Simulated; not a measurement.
# Sr3Cr2N8, r2SCAN: a self-consistent calculation at fixed positions

Program: an electronic-structure code (development build), plane waves with its own PAW datasets. The cell is a slab in vacuum. It was generated, and needn't be a real material.

## Input

Lengths are in Å, energies in eV and positions fractional. Keys for the starting density, mixing and convergence are left out.

```yaml
crystal:
  lattice:
    - [7.787484, 0.0, 0.0]
    - [-0.07451, -5.836681, 0.0]
    - [0.0, 0.0, 12.740855]
  atoms:
    - { symbol: Sr, position: [0.924537, 0.877333, 0.091943] }
    - { symbol: Sr, position: [0.442489, 0.873825, 0.23973] }
    - { symbol: Sr, position: [0.157168, 0.381254, 0.307475] }
    - { symbol: Cr, position: [0.194937, 0.362396, 0.040507] }
    - { symbol: Cr, position: [0.665332, 0.373267, 0.161156] }
    - { symbol: "N", position: [0.731898, 0.881052, 0.331826] }
    - { symbol: "N", position: [0.884148, 0.377296, 0.222145] }
    - { symbol: "N", position: [0.508868, 0.376111, 0.264954] }
    - { symbol: "N", position: [0.645956, 0.616875, 0.072542] }
    - { symbol: "N", position: [0.629512, 0.113301, 0.080182] }
    - { symbol: "N", position: [0.111383, 0.87988, 0.286353] }
    - { symbol: "N", position: [0.223522, 0.629298, 0.111101] }
    - { symbol: "N", position: [0.233506, 0.126331, 0.112334] }
kpoints:
  mp_grid: { grid: [3, 3, 1], shift: [0.5, 0.5, 0.0] }
magnetization:
  spin_polarized: false
scf:
  occupations: { method: fermi_dirac }
  lower_state_search: "off"
hamiltonian:
  pseudopotentials: { kind: paw }
  xc: r2scan
basis:
  ecutwfc: 500
```

## Result

- Free energy: -20494.6986 eV per cell, -1576.5153 eV per atom (its zero depends on the PAW datasets)
- Energy extrapolated to zero smearing: -20494.4060 eV per cell
- Valence electrons: 98
- k-points at the start of the run: 5
- Spin: not polarised

Electrons near each atom are the smooth valence density's integral over a sphere (radii in Å: Sr 1.40, Cr 1.40, N 1.02). The spheres may overlap, only waves up to 11 Å⁻¹ are summed, and the values aren't ionic charges.

| Atom | Electrons |
|---|---|
| Sr 1 | 7.96 |
| Sr 2 | 8.02 |
| Sr 3 | 8.01 |
| Cr 4 | 14.06 |
| Cr 5 | 14.71 |
| N 6 | 4.19 |
| N 7 | 4.56 |
| N 8 | 4.63 |
| N 9 | 4.57 |
| N 10 | 4.55 |
| N 11 | 4.32 |
| N 12 | 4.62 |
| N 13 | 4.76 |

Long-wave Fourier components of the smooth valence density, as its integral over the cell times exp(-iG·r), in electrons:

| h k l | d, Å | Re | Im |
|---|---|---|---|
| 0 0 1 | 12.741 | 38.6 | -68.3 |
| 1 0 0 | 7.787 | -1.17 | -3.92 |
| 1 0 1 | 6.644 | 1.24 | 1.46 |
| 1 0 -1 | 6.644 | -0.18 | -6.15 |
| 0 0 2 | 6.370 | -14.1 | -32.2 |
| 0 1 0 | 5.837 | -10.8 | -12.2 |
| 0 1 1 | 5.306 | -14.8 | -2.99 |
| 0 1 -1 | 5.306 | -1.07 | -15.3 |
| 1 0 2 | 4.931 | 12.5 | -2.28 |
| 1 0 -2 | 4.931 | 2.13 | -9.30 |
| 1 -1 0 | 4.699 | 5.36 | 1.73 |
| 1 1 0 | 4.642 | -3.18 | 4.75 |
| 1 -1 1 | 4.409 | 2.14 | 0.71 |
| 1 -1 -1 | 4.409 | 9.03 | -2.27 |

This state isn't known to be the ground state.
